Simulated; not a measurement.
# Si2B2, PBE: a self-consistent calculation at fixed positions

Program: an electronic-structure code (development build), plane waves with its own PAW datasets. The cell is a known structure type with other elements put in, at an estimated volume. It was generated, and needn't be a real material.

## Input

Lengths are in Å, energies in eV and positions fractional. Keys for the starting density, mixing and convergence are left out.

```yaml
crystal:
  lattice:
    - [1.532656, 2.654634, 0.0]
    - [-1.532656, 2.654634, 0.0]
    - [0.0, 0.0, 5.030461]
  atoms:
    - { symbol: Si, position: [0.66667, 0.66666, 0.0] }
    - { symbol: Si, position: [0.33334, 0.33333, 0.5] }
    - { symbol: B, position: [0.66667, 0.66666, 0.375] }
    - { symbol: B, position: [0.33334, 0.33333, 0.875] }
kpoints:
  mp_grid: { grid: [7, 7, 4], shift: [0.0, 0.0, 0.5] }
magnetization:
  spin_polarized: false
scf:
  occupations: { method: fermi_dirac }
  lower_state_search: "off"
hamiltonian:
  pseudopotentials: { kind: paw }
  xc: pbe
basis:
  ecutwfc: 420
```

## Result

- Free energy: -1580.3610 eV per cell, -395.0902 eV per atom (its zero depends on the PAW datasets)
- Energy extrapolated to zero smearing: -1580.3237 eV per cell
- Valence electrons: 14
- k-points at the start of the run: 16
- Spin: not polarised

Electrons near each atom are the smooth valence density's integral over a sphere (radii in Å: Si 1.40, B 1.15). The spheres may overlap, only waves up to 11 Å⁻¹ are summed, and the values aren't ionic charges.

| Atom | Electrons |
|---|---|
| Si 1 | 4.44 |
| Si 2 | 4.44 |
| B 3 | 3.56 |
| B 4 | 3.56 |

Long-wave Fourier components of the smooth valence density, as its integral over the cell times exp(-iG·r), in electrons:

| h k l | d, Å | Re | Im |
|---|---|---|---|
| 0 1 0 | 2.655 | -2.02 | 0.00 |
| 1 0 0 | 2.655 | -2.02 | 0.00 |
| 1 1 0 | 2.655 | -2.02 | 0.00 |
| 0 0 2 | 2.515 | 1.15 | 2.30 |
| 0 1 1 | 2.348 | 1.19 | -0.48 |
| 0 1 -1 | 2.348 | -1.19 | -0.48 |
| 1 0 1 | 2.348 | 1.19 | -0.48 |
| 1 0 -1 | 2.348 | -1.19 | -0.48 |
| 1 1 1 | 2.348 | -1.19 | 0.48 |
| 1 1 -1 | 2.348 | 1.19 | 0.48 |
| 0 1 2 | 1.826 | 0.03 | -0.34 |
| 0 1 -2 | 1.826 | 0.03 | 0.34 |
| 1 0 2 | 1.826 | 0.03 | -0.34 |
| 1 0 -2 | 1.826 | 0.03 | 0.34 |

This state isn't known to be the ground state.
